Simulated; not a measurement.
# AlAs, a composed functional with spin-orbit coupling: a self-consistent calculation at fixed positions

Program: an electronic-structure code (development build), plane waves with its own PAW datasets. The cell is a known structure type with other elements put in, at an estimated volume. It was generated, and needn't be a real material.

## Input

Lengths are in Å, energies in eV and positions fractional. Keys for the starting density, mixing and convergence are left out.

```yaml
crystal:
  lattice:
    - [0.0, 2.806889, 2.806889]
    - [2.806889, 0.0, 2.806889]
    - [2.806889, 2.806889, 0.0]
  atoms:
    - { symbol: Al, position: [0.0, 0.0, 0.0] }
    - { symbol: As, position: [0.25, 0.25, 0.25] }
kpoints:
  mp_grid: { grid: [3, 3, 3], shift: [0, 0, 0] }
magnetization:
  noncollinear: true
  spin_orbit: true
scf:
  occupations: { method: cold, width: 0.0347 }
hamiltonian:
  pseudopotentials: { kind: paw_fr }
  xc:
    exchange: pbe
    correlation: pbe
    exx: { coeff: 0.372, omega: 0.197 }
basis:
  ecutwfc: 420
```

## Result

The hybrid ran on the mesh above. Its free energy and density were then corrected to a 6×6×6 mesh, by adding the change that a PBE run showed between the two meshes.

- Free energy: -5396.0439 eV per cell, -2698.0219 eV per atom (its zero depends on the PAW datasets)
- Valence electrons: 18
- k-points at the start of the run: 4
- Spin: spinor wavefunctions, with every site's spin moment under 0.01 μB

Electrons near each atom are the smooth valence density's integral over a sphere (radii in Å: Al 1.40, As 1.40). The spheres may overlap, only waves up to 11 Å⁻¹ are summed, and the values aren't ionic charges.

| Atom | Electrons |
|---|---|
| Al 1 | 2.26 |
| As 2 | 14.38 |

Long-wave Fourier components of the smooth valence density, as its integral over the cell times exp(-iG·r), in electrons:

| h k l | d, Å | Re | Im |
|---|---|---|---|
| 0 0 1 | 3.241 | 0.64 | -10.7 |
| 0 1 0 | 3.241 | 0.64 | -10.7 |
| 1 0 0 | 3.241 | 0.64 | -10.7 |
| 1 1 1 | 3.241 | 0.64 | 10.7 |
| 0 1 1 | 2.807 | -9.30 | 0.00 |
| 1 0 1 | 2.807 | -9.30 | 0.00 |
| 1 1 0 | 2.807 | -9.30 | 0.00 |
| 0 1 -1 | 1.985 | 6.93 | 0.00 |
| 1 0 -1 | 1.985 | 6.93 | 0.00 |
| 1 1 2 | 1.985 | 6.93 | 0.00 |
| 1 2 1 | 1.985 | 6.93 | 0.00 |
| 1 -1 0 | 1.985 | 6.93 | 0.00 |
| 2 1 1 | 1.985 | 6.93 | 0.00 |
| 1 1 -1 | 1.693 | -0.21 | -5.84 |

This state isn't known to be the ground state.
